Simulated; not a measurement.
# HSiCa3, PBE: a self-consistent calculation at fixed positions

Program: an electronic-structure code (development build), plane waves with its own PAW datasets. The cell is a known structure type with other elements put in, at an estimated volume. It was generated, and needn't be a real material.

## Input

Lengths are in Å, energies in eV and positions fractional. Keys for the starting density, mixing and convergence are left out.

```yaml
crystal:
  lattice:
    - [4.677966, 0.0, 0.0]
    - [0.0, 4.677966, 0.0]
    - [0.0, 0.0, 4.677966]
  atoms:
    - { symbol: H, position: [0.5, 0.5, 0.5] }
    - { symbol: Si, position: [0.0, 0.0, 0.0] }
    - { symbol: Ca, position: [0.0, 0.5, 0.5] }
    - { symbol: Ca, position: [0.5, 0.0, 0.5] }
    - { symbol: Ca, position: [0.5, 0.5, 0.0] }
kpoints:
  mp_grid: { grid: [4, 4, 4], shift: [0.5, 0.5, 0.5] }
magnetization:
  spin_polarized: false
scf:
  occupations: { method: cold, width: 0.193 }
  lower_state_search: "off"
hamiltonian:
  pseudopotentials: { kind: paw }
  xc: pbe
basis:
  ecutwfc: 420
```

## Result

- Free energy: -6103.6858 eV per cell, -1220.7372 eV per atom (its zero depends on the PAW datasets)
- Energy extrapolated to zero smearing: -6103.6791 eV per cell
- Valence electrons: 35
- k-points at the start of the run: 4
- Spin: not polarised

Electrons near each atom are the smooth valence density's integral over a sphere (radii in Å: H 0.66, Si 1.40, Ca 1.40). The spheres may overlap, only waves up to 11 Å⁻¹ are summed, and the values aren't ionic charges.

| Atom | Electrons |
|---|---|
| H 1 | 0.68 |
| Si 2 | 3.07 |
| Ca 3 | 8.55 |
| Ca 4 | 8.55 |
| Ca 5 | 8.55 |

Long-wave Fourier components of the smooth valence density, as its integral over the cell times exp(-iG·r), in electrons:

| h k l | d, Å | Re | Im |
|---|---|---|---|
| 0 0 1 | 4.678 | -5.80 | 0.00 |
| 0 1 0 | 4.678 | -5.80 | 0.00 |
| 1 0 0 | 4.678 | -5.80 | 0.00 |
| 0 1 1 | 3.308 | -3.87 | 0.00 |
| 0 1 -1 | 3.308 | -3.87 | 0.00 |
| 1 0 1 | 3.308 | -3.87 | 0.00 |
| 1 0 -1 | 3.308 | -3.87 | 0.00 |
| 1 1 0 | 3.308 | -3.87 | 0.00 |
| 1 -1 0 | 3.308 | -3.87 | 0.00 |
| 1 1 1 | 2.701 | 15.3 | 0.00 |
| 1 1 -1 | 2.701 | 15.3 | 0.00 |
| 1 -1 1 | 2.701 | 15.3 | 0.00 |
| 1 -1 -1 | 2.701 | 15.3 | 0.00 |
| 0 0 2 | 2.339 | 14.1 | 0.00 |

This state isn't known to be the ground state.
